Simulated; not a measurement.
# Pd3Cm, ωPBEh: a self-consistent calculation at fixed positions

Program: an electronic-structure code (development build), plane waves with its own PAW datasets. The cell is strained, with displaced atoms. It was generated, and needn't be a real material.

## Input

Lengths are in Å, energies in eV and positions fractional. Keys for the starting density, mixing and convergence are left out.

```yaml
crystal:
  lattice:
    - [4.202725, -0.021884, 0.051963]
    - [-0.021884, 4.254544, 0.064573]
    - [0.051963, 0.064573, 4.185817]
  atoms:
    - { symbol: Pd, position: [0.983186, 0.492911, 0.491387], spin: 1.0 }
    - { symbol: Pd, position: [0.434229, 0.988224, 0.564767], spin: 1.0 }
    - { symbol: Pd, position: [0.478106, 0.482583, 0.054127], spin: 1.0 }
    - { symbol: Cm, position: [0.975593, 0.964848, 0.023278], spin: 7.0 }
kpoints:
  mp_grid: { grid: [3, 3, 3], shift: [0, 0, 0] }
magnetization:
  spin_polarized: true
scf:
  occupations: { method: fermi_dirac }
hamiltonian:
  pseudopotentials: { kind: paw }
  xc: wpbeh
basis:
  ecutwfc: 420
```

## Result

The hybrid ran on the mesh above. Its free energy and density were then corrected to a 4×4×4 mesh, by adding the change that a PBE run showed between the two meshes.

- Free energy: -37098.5951 eV per cell, -9274.6488 eV per atom (its zero depends on the PAW datasets)
- Valence electrons: 72
- k-points at the start of the run: 14
- Spin: collinear
- Total spin moment of the cell: about 7.1 μB

Electrons near each atom are the smooth valence density's integral over a sphere (radii in Å: Pd 1.40, Cm 1.40). The spheres may overlap, only waves up to 11 Å⁻¹ are summed, and the values aren't ionic charges. The spin moments are the program's own, from other spheres that don't overlap.

| Atom | Electrons | Spin moment, μB |
|---|---|---|
| Pd 1 | 17.34 | 0.00 |
| Pd 2 | 17.34 | 0.00 |
| Pd 3 | 17.32 | 0.00 |
| Cm 4 | 15.43 | 6.70 |

Long-wave Fourier components of the smooth valence density, as its integral over the cell times exp(-iG·r), in electrons:

| h k l | d, Å | Re | Im |
|---|---|---|---|
| 0 1 0 | 4.253 | -2.06 | 1.63 |
| 1 0 0 | 4.202 | -0.71 | -4.31 |
| 0 0 1 | 4.183 | -1.58 | -1.70 |
| 0 1 1 | 3.029 | -1.24 | 8.44 |
| 1 -1 0 | 3.005 | -1.48 | -4.96 |
| 1 0 1 | 3.002 | -1.74 | 0.61 |
| 1 1 0 | 2.973 | -1.67 | -0.90 |
| 0 1 -1 | 2.938 | -0.33 | -7.10 |
| 1 0 -1 | 2.928 | -4.95 | 5.31 |
| 1 1 1 | 2.469 | 36.4 | 3.58 |
| 1 -1 -1 | 2.445 | 33.1 | 10.7 |
| 1 -1 1 | 2.436 | 35.5 | -4.04 |
| 1 1 -1 | 2.380 | 29.2 | 16.9 |
| 0 2 0 | 2.126 | 29.5 | 6.26 |

This state isn't known to be the ground state. An open f shell has many self-consistent states, and a run often ends in a higher one.
